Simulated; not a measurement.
# H8Na8, PBE: a self-consistent calculation at fixed positions

Program: an electronic-structure code (development build), plane waves with its own PAW datasets. The cell is a known structure type with other elements put in, then strained and with its atoms displaced. It was generated, and needn't be a real material.

## Input

Lengths are in Å, energies in eV and positions fractional. Keys for the starting density, mixing and convergence are left out.

```yaml
crystal:
  lattice:
    - [-0.011648, 6.087185, -0.050196]
    - [5.728604, -3.054407, 0.013124]
    - [-0.642789, 3.119575, -9.211877]
  atoms:
    - { symbol: H, position: [0.342995, 0.931769, 0.814372] }
    - { symbol: H, position: [0.231179, 0.564467, 0.691223] }
    - { symbol: H, position: [0.660256, 0.068454, 0.186557] }
    - { symbol: H, position: [0.761313, 0.430589, 0.30942] }
    - { symbol: H, position: [0.138191, 0.83466, 0.64595] }
    - { symbol: H, position: [0.945797, 0.657796, 0.860347] }
    - { symbol: H, position: [0.853781, 0.155271, 0.354848] }
    - { symbol: H, position: [0.066923, 0.33165, 0.142501] }
    - { symbol: Na, position: [0.685583, 0.336364, 0.639293] }
    - { symbol: Na, position: [0.987326, 0.166593, 0.859347] }
    - { symbol: Na, position: [0.322961, 0.662592, 0.355849] }
    - { symbol: Na, position: [0.007266, 0.836331, 0.133304] }
    - { symbol: Na, position: [0.453699, 0.687379, 0.958803] }
    - { symbol: Na, position: [0.722474, 0.82052, 0.547441] }
    - { symbol: Na, position: [0.53682, 0.300252, 0.049288] }
    - { symbol: Na, position: [0.282684, 0.193152, 0.448999] }
kpoints:
  mp_grid: { grid: [4, 3, 2], shift: [0.5, 0.0, 0.0] }
magnetization:
  spin_polarized: false
scf:
  occupations: { method: fermi_dirac }
  lower_state_search: "off"
hamiltonian:
  pseudopotentials: { kind: paw }
  xc: pbe
basis:
  ecutwfc: 420
```

## Result

- Free energy: -12012.0264 eV per cell, -750.7516 eV per atom (its zero depends on the PAW datasets)
- Energy extrapolated to zero smearing: -12012.0260 eV per cell
- Valence electrons: 80
- k-points at the start of the run: 12
- Spin: not polarised

Electrons near each atom are the smooth valence density's integral over a sphere (radii in Å: H 0.66, Na 1.40). The spheres may overlap, only waves up to 11 Å⁻¹ are summed, and the values aren't ionic charges.

| Atom | Electrons |
|---|---|
| H 1 | 0.51 |
| H 2 | 0.52 |
| H 3 | 0.51 |
| H 4 | 0.52 |
| H 5 | 0.51 |
| H 6 | 0.51 |
| H 7 | 0.51 |
| H 8 | 0.52 |
| Na 9 | 8.14 |
| Na 10 | 8.14 |
| Na 11 | 8.14 |
| Na 12 | 8.14 |
| Na 13 | 8.18 |
| Na 14 | 8.18 |
| Na 15 | 8.19 |
| Na 16 | 8.18 |

Long-wave Fourier components of the smooth valence density, as its integral over the cell times exp(-iG·r), in electrons:

| h k l | d, Å | Re | Im |
|---|---|---|---|
| 0 0 1 | 9.187 | 0.62 | -0.51 |
| 0 1 0 | 5.710 | 0.50 | -0.62 |
| 1 -1 1 | 5.226 | -6.10 | -1.14 |
| 1 0 0 | 5.174 | -6.80 | 0.03 |
| 1 0 1 | 5.127 | -8.78 | 0.42 |
| 1 -1 0 | 5.098 | 9.18 | 0.81 |
| 0 1 -1 | 5.002 | -8.51 | 0.29 |
| 0 1 1 | 4.710 | 7.11 | 0.59 |
| 0 0 2 | 4.594 | 16.2 | -0.56 |
| 1 -1 2 | 4.136 | -12.3 | -0.08 |
| 1 0 -1 | 4.070 | 12.9 | -1.80 |
| 1 0 2 | 4.002 | 5.10 | 0.07 |
| 1 -1 -1 | 3.952 | 3.89 | 0.31 |
| 0 1 -2 | 3.702 | 0.28 | 0.87 |

This state isn't known to be the ground state.
